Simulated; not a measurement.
# Ni2V, a composed functional: a self-consistent calculation at fixed positions

Program: an electronic-structure code (development build), plane waves with its own PAW datasets. The cell is a known structure type with other elements put in, at an estimated volume. It was generated, and needn't be a real material.

## Input

Lengths are in Å, energies in eV and positions fractional. Keys for the starting density, mixing and convergence are left out.

```yaml
crystal:
  lattice:
    - [0.0, 0.0, 3.476114]
    - [2.497313, 0.0, 0.0]
    - [1.248657, 3.806802, -1.738057]
  atoms:
    - { symbol: Ni, position: [0.341, 0.659, 0.682] }
    - { symbol: Ni, position: [0.659, 0.341, 0.318] }
    - { symbol: V, position: [0.0, 0.0, 0.0] }
kpoints:
  mp_grid: { grid: [6, 7, 5], shift: [0.0, 0.0, 0.0] }
magnetization:
  spin_polarized: false
scf:
  occupations: { method: methfessel_paxton, width: 0.1676 }
  lower_state_search: "off"
hamiltonian:
  pseudopotentials: { kind: paw }
  xc:
    exchange: { pbe: { weight: 1.0, kappa: 0.916, mu: 0.1479 } }
    correlation: pbesol
basis:
  ecutwfc: 420
```

## Result

- Free energy: -14526.7395 eV per cell, -4842.2465 eV per atom (its zero depends on the PAW datasets)
- Energy extrapolated to zero smearing: -14526.7386 eV per cell
- Valence electrons: 49
- k-points at the start of the run: 106
- Spin: not polarised

Electrons near each atom are the smooth valence density's integral over a sphere (radii in Å: Ni 1.38, V 1.40). The spheres may overlap, only waves up to 11 Å⁻¹ are summed, and the values aren't ionic charges.

| Atom | Electrons |
|---|---|
| Ni 1 | 18.17 |
| Ni 2 | 18.17 |
| V 3 | 12.78 |

Long-wave Fourier components of the smooth valence density, as its integral over the cell times exp(-iG·r), in electrons:

| h k l | d, Å | Re | Im |
|---|---|---|---|
| 0 0 1 | 3.807 | -2.71 | 0.00 |
| 1 0 0 | 3.162 | -6.45 | 0.00 |
| 1 0 -1 | 3.162 | -6.45 | 0.00 |
| 0 1 0 | 2.373 | -6.09 | 0.00 |
| 0 1 1 | 2.373 | -6.09 | 0.00 |
| 1 0 1 | 2.050 | 26.9 | 0.00 |
| 1 0 -2 | 2.050 | 26.9 | 0.00 |
| 1 1 0 | 2.028 | 26.8 | 0.00 |
| 1 -1 -1 | 2.028 | 26.8 | 0.00 |
| 0 0 2 | 1.903 | -7.79 | 0.00 |
| 1 1 1 | 1.790 | -2.92 | 0.00 |
| 1 1 -1 | 1.790 | -2.92 | 0.00 |
| 1 -1 0 | 1.790 | -2.92 | 0.00 |
| 1 -1 -2 | 1.790 | -2.92 | 0.00 |

This state isn't known to be the ground state.
